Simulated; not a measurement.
# PdLi2O2, PBE with spin-orbit coupling: a self-consistent calculation at fixed positions

Program: an electronic-structure code (development build), plane waves with its own PAW datasets. The cell is strained, with displaced atoms. It was generated, and needn't be a real material.

## Input

Lengths are in Å, energies in eV and positions fractional. Keys for the starting density, mixing and convergence are left out.

```yaml
crystal:
  lattice:
    - [0.015228, 2.909819, -0.017979]
    - [3.69385, 0.019143, -0.01519]
    - [1.873534, 1.492746, -4.638243]
  atoms:
    - { symbol: Pd, position: [0.003792, 0.995402, 0.991403], spin: 1, spin_axis: [0.35889, 0.28595, -0.8885] }
    - { symbol: Li, position: [0.270652, 0.261373, 0.487113] }
    - { symbol: Li, position: [0.75182, 0.704881, 0.541464] }
    - { symbol: O, position: [0.585276, 0.10073, 0.716928] }
    - { symbol: O, position: [0.38206, 0.83758, 0.287645] }
kpoints:
  mp_grid: { grid: [6, 5, 4], shift: [0.5, 0.5, 0.0] }
magnetization:
  noncollinear: true
  spin_orbit: true
scf:
  occupations: { method: fermi_dirac, width: 0.0106 }
hamiltonian:
  pseudopotentials: { kind: paw_fr }
  xc: pbe
basis:
  ecutwfc: 420
```

## Result

- Free energy: -8519.6985 eV per cell, -1703.9397 eV per atom (its zero depends on the PAW datasets)
- Energy extrapolated to zero smearing: -8519.6985 eV per cell
- Valence electrons: 36
- k-points at the start of the run: 120
- Spin: spinor wavefunctions, with every site's spin moment under 0.01 μB

Electrons near each atom are the smooth valence density's integral over a sphere (radii in Å: Pd 1.40, Li 1.40, O 0.95). The spheres may overlap, only waves up to 11 Å⁻¹ are summed, and the values aren't ionic charges.

| Atom | Electrons |
|---|---|
| Pd 1 | 18.08 |
| Li 2 | 4.56 |
| Li 3 | 4.02 |
| O 4 | 5.86 |
| O 5 | 5.76 |

Long-wave Fourier components of the smooth valence density, as the integral over the cell of the density times exp(-iG·r), in electrons:

| h k l | d, Å | Re | Im |
|---|---|---|---|
| 0 0 1 | 4.621 | 7.76 | 1.22 |
| 0 1 1 | 3.439 | 18.0 | 2.03 |
| 0 1 0 | 3.420 | 18.3 | 1.54 |
| 1 0 1 | 2.785 | 7.18 | 0.11 |
| 1 0 0 | 2.766 | 3.88 | -0.96 |
| 0 1 2 | 2.375 | 2.82 | 0.09 |
| 0 1 -1 | 2.357 | 3.90 | -1.37 |
| 0 0 2 | 2.311 | 5.62 | 0.62 |
| 1 1 1 | 2.297 | 5.65 | -1.58 |
| 1 -1 0 | 2.274 | 5.05 | -0.40 |
| 1 0 2 | 2.128 | 15.5 | 1.00 |
| 1 0 -1 | 2.103 | 13.8 | -0.02 |
| 1 1 2 | 2.069 | 7.99 | 2.23 |
| 1 1 0 | 2.045 | 4.15 | -0.22 |

This state isn't known to be the ground state.
